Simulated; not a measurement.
# PbPt6Tl8, PBE: a self-consistent calculation at fixed positions

Program: an electronic-structure code (development build), plane waves with its own PAW datasets. The cell is a slab in vacuum. It was generated, and needn't be a real material.

## Input

Lengths are in Å, energies in eV and positions fractional. Keys for the starting density, mixing and convergence are left out.

```yaml
crystal:
  lattice:
    - [7.182181, 0.0, 0.0]
    - [-3.62945, 12.013145, 0.0]
    - [0.0, 0.0, 12.088547]
  atoms:
    - { symbol: Pb, position: [0.775513, 0.341598, 0.244123] }
    - { symbol: Pt, position: [0.32327, 0.849187, 0.066523] }
    - { symbol: Pt, position: [0.935282, 0.986976, 0.162618] }
    - { symbol: Pt, position: [0.522564, 0.135607, 0.267146] }
    - { symbol: Pt, position: [0.478473, 0.415253, 0.118046] }
    - { symbol: Pt, position: [0.9032, 0.296033, 0.017537] }
    - { symbol: Pt, position: [0.048071, 0.555673, 0.193468] }
    - { symbol: Tl, position: [0.214913, 0.190579, 0.167501] }
    - { symbol: Tl, position: [0.650929, 0.083844, 0.016409] }
    - { symbol: Tl, position: [0.282889, 0.956233, 0.21329] }
    - { symbol: Tl, position: [0.644936, 0.82142, 0.12305] }
    - { symbol: Tl, position: [0.09723, 0.664472, 0.028817] }
    - { symbol: Tl, position: [0.273712, 0.726175, 0.255771] }
    - { symbol: Tl, position: [0.190302, 0.458885, 0.05491] }
    - { symbol: Tl, position: [0.728023, 0.606376, 0.164344] }
kpoints:
  mp_grid: { grid: [3, 2, 1], shift: [0.5, 0.0, 0.0] }
magnetization:
  spin_polarized: false
scf:
  occupations: { method: fermi_dirac }
  lower_state_search: "off"
hamiltonian:
  pseudopotentials: { kind: paw }
  xc: pbe
basis:
  ecutwfc: 420
```

## Result

- Free energy: -178584.6669 eV per cell, -11905.6445 eV per atom (its zero depends on the PAW datasets)
- Energy extrapolated to zero smearing: -178584.5448 eV per cell
- Valence electrons: 226
- k-points at the start of the run: 4
- Spin: not polarised

Electrons near each atom are the smooth valence density's integral over a sphere (radii in Å: Pb 1.40, Pt 1.40, Tl 1.40). The spheres may overlap, only waves up to 11 Å⁻¹ are summed, and the values aren't ionic charges.

| Atom | Electrons |
|---|---|
| Pb 1 | 11.97 |
| Pt 2 | 17.37 |
| Pt 3 | 16.92 |
| Pt 4 | 16.94 |
| Pt 5 | 17.00 |
| Pt 6 | 16.88 |
| Pt 7 | 17.45 |
| Tl 8 | 11.24 |
| Tl 9 | 11.19 |
| Tl 10 | 11.73 |
| Tl 11 | 11.47 |
| Tl 12 | 11.66 |
| Tl 13 | 11.52 |
| Tl 14 | 11.71 |
| Tl 15 | 11.41 |

Long-wave Fourier components of the smooth valence density, as its integral over the cell times exp(-iG·r), in electrons:

| h k l | d, Å | Re | Im |
|---|---|---|---|
| 0 0 1 | 12.088 | 120 | -145 |
| 0 1 0 | 12.013 | -1.92 | -4.25 |
| 0 1 1 | 8.521 | -7.13 | -0.85 |
| 0 1 -1 | 8.521 | -8.07 | 3.37 |
| 1 -1 0 | 6.887 | -51.5 | -4.79 |
| 1 0 0 | 6.875 | 3.13 | -12.5 |
| 0 0 2 | 6.044 | -20.7 | -99.7 |
| 0 2 0 | 6.007 | 6.69 | 4.41 |
| 1 -1 1 | 5.984 | -40.5 | 37.7 |
| 1 -1 -1 | 5.984 | -1.96 | -5.12 |
| 1 0 1 | 5.976 | 0.80 | -1.59 |
| 1 0 -1 | 5.976 | 21.1 | -10.7 |
| 0 1 2 | 5.399 | 3.62 | 7.01 |
| 0 1 -2 | 5.399 | -20.8 | -7.32 |

This state isn't known to be the ground state.
